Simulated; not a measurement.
# S5NdBaCo2, PBE: a self-consistent calculation at fixed positions

Program: an electronic-structure code (development build), plane waves with its own PAW datasets. The cell is a known structure type with other elements put in, then strained and with its atoms displaced. It was generated, and needn't be a real material.

## Input

Lengths are in Å, energies in eV and positions fractional. Keys for the starting density, mixing and convergence are left out.

```yaml
crystal:
  lattice:
    - [4.404714, -0.271888, -0.142286]
    - [-0.269794, 4.319011, -0.066744]
    - [-0.270597, -0.127919, 8.591521]
  atoms:
    - { symbol: S, position: [0.046353, 0.982365, 0.505476] }
    - { symbol: S, position: [0.492657, 0.980725, 0.208875] }
    - { symbol: S, position: [0.479136, 0.001059, 0.808653] }
    - { symbol: S, position: [0.026759, 0.507333, 0.193422] }
    - { symbol: S, position: [0.948109, 0.498121, 0.779203] }
    - { symbol: Nd, position: [0.534323, 0.495135, 0.972694] }
    - { symbol: Ba, position: [0.504209, 0.497602, 0.498813] }
    - { symbol: Co, position: [0.987158, 0.015087, 0.254919] }
    - { symbol: Co, position: [0.043341, 0.004803, 0.738858] }
kpoints:
  mp_grid: { grid: [4, 4, 2], shift: [0.0, 0.5, 0.0] }
magnetization:
  spin_polarized: false
scf:
  occupations: { method: fermi_dirac }
  lower_state_search: "off"
hamiltonian:
  pseudopotentials: { kind: paw }
  xc: pbe
basis:
  ecutwfc: 420
```

## Result

- Free energy: -28049.9471 eV per cell, -3116.6608 eV per atom (its zero depends on the PAW datasets)
- Energy extrapolated to zero smearing: -28049.6467 eV per cell
- Valence electrons: 88
- k-points at the start of the run: 16
- Spin: not polarised

Electrons near each atom are the smooth valence density's integral over a sphere (radii in Å: S 1.32, Nd 1.40, Ba 1.40, Co 1.39). The spheres may overlap, only waves up to 11 Å⁻¹ are summed, and the values aren't ionic charges.

| Atom | Electrons |
|---|---|
| S 1 | 5.79 |
| S 2 | 5.46 |
| S 3 | 5.80 |
| S 4 | 5.48 |
| S 5 | 5.60 |
| Nd 6 | 11.72 |
| Ba 7 | 7.45 |
| Co 8 | 17.22 |
| Co 9 | 17.61 |

Long-wave Fourier components of the smooth valence density, as its integral over the cell times exp(-iG·r), in electrons:

| h k l | d, Å | Re | Im |
|---|---|---|---|
| 0 0 1 | 8.574 | 2.91 | 2.28 |
| 1 0 0 | 4.372 | 17.3 | -1.84 |
| 0 1 0 | 4.292 | 17.9 | -1.14 |
| 0 0 2 | 4.287 | -23.6 | 1.37 |
| 1 0 -1 | 4.005 | -11.9 | 4.48 |
| 0 1 -1 | 3.895 | -8.03 | 1.16 |
| 1 0 1 | 3.794 | -5.28 | 1.18 |
| 0 1 1 | 3.783 | -8.35 | -1.88 |
| 1 -1 0 | 3.275 | 27.6 | -4.83 |
| 1 0 -2 | 3.168 | -31.1 | 7.85 |
| 0 1 -2 | 3.090 | -32.7 | 3.53 |
| 1 -1 -1 | 3.082 | -11.6 | -1.46 |
| 1 -1 1 | 3.037 | 3.32 | 0.65 |
| 0 1 2 | 2.979 | -31.1 | -0.83 |

This state isn't known to be the ground state.
